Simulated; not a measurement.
# Se2Cu3N2O6, PBE: a self-consistent calculation at fixed positions

Program: an electronic-structure code (development build), plane waves with its own PAW datasets. The cell is a known structure type with other elements put in, then strained and with its atoms displaced. It was generated, and needn't be a real material.

## Input

Lengths are in Å, energies in eV and positions fractional. Keys for the starting density, mixing and convergence are left out.

```yaml
crystal:
  lattice:
    - [4.148899, 2.886985, -0.000201]
    - [4.149037, -2.887184, -0.000475]
    - [2.436611, -0.000371, -6.606615]
  atoms:
    - { symbol: Se, position: [0.840639, 0.856882, 0.732541] }
    - { symbol: Se, position: [0.162348, 0.15988, 0.260777] }
    - { symbol: Cu, position: [0.014381, 0.987981, 0.018062] }
    - { symbol: Cu, position: [0.460218, 0.425898, 0.816291] }
    - { symbol: Cu, position: [0.543176, 0.553144, 0.201414] }
    - { symbol: "N", position: [0.303791, 0.280882, 0.631655] }
    - { symbol: "N", position: [0.72622, 0.71325, 0.367697] }
    - { symbol: O, position: [0.708395, 0.126109, 0.865405] }
    - { symbol: O, position: [0.918629, 0.25396, 0.143173] }
    - { symbol: O, position: [0.26651, 0.890486, 0.147521] }
    - { symbol: O, position: [0.128613, 0.71854, 0.845569] }
    - { symbol: O, position: [0.345417, 0.356738, 0.148488] }
    - { symbol: O, position: [0.635975, 0.648358, 0.886445] }
kpoints:
  mp_grid: { grid: [4, 4, 3], shift: [0.0, 0.0, 0.5] }
magnetization:
  spin_polarized: false
scf:
  occupations: { method: fermi_dirac }
  lower_state_search: "off"
hamiltonian:
  pseudopotentials: { kind: paw }
  xc: pbe
basis:
  ecutwfc: 420
```

## Result

- Free energy: -34961.3491 eV per cell, -2689.3345 eV per atom (its zero depends on the PAW datasets)
- Energy extrapolated to zero smearing: -34961.1734 eV per cell
- Valence electrons: 135
- k-points at the start of the run: 26
- Spin: not polarised

Electrons near each atom are the smooth valence density's integral over a sphere (radii in Å: Se 1.40, Cu 1.40, N 1.02, O 0.95). The spheres may overlap, only waves up to 11 Å⁻¹ are summed, and the values aren't ionic charges.

| Atom | Electrons |
|---|---|
| Se 1 | 16.85 |
| Se 2 | 18.77 |
| Cu 3 | 20.63 |
| Cu 4 | 20.17 |
| Cu 5 | 19.46 |
| N 6 | 4.27 |
| N 7 | 4.27 |
| O 8 | 6.01 |
| O 9 | 6.18 |
| O 10 | 6.13 |
| O 11 | 5.87 |
| O 12 | 6.17 |
| O 13 | 5.86 |

Long-wave Fourier components of the smooth valence density, as its integral over the cell times exp(-iG·r), in electrons:

| h k l | d, Å | Re | Im |
|---|---|---|---|
| 0 0 1 | 6.606 | 42.6 | -3.67 |
| 0 1 0 | 4.638 | -0.52 | -1.98 |
| 1 0 0 | 4.638 | -3.91 | -2.86 |
| 0 1 1 | 4.228 | -6.12 | -0.48 |
| 1 0 1 | 4.228 | -12.1 | -4.92 |
| 1 1 1 | 4.016 | -14.8 | -1.59 |
| 1 1 0 | 3.893 | 32.5 | 1.86 |
| 1 0 -1 | 3.474 | 19.3 | 0.46 |
| 0 1 -1 | 3.474 | 15.3 | -0.51 |
| 0 0 2 | 3.303 | -35.6 | -1.68 |
| 1 1 2 | 3.104 | -8.14 | -3.55 |
| 0 1 2 | 2.999 | 16.5 | -3.77 |
| 1 0 2 | 2.998 | 13.8 | -6.46 |
| 1 1 -1 | 2.938 | 73.9 | 0.56 |

This state isn't known to be the ground state.
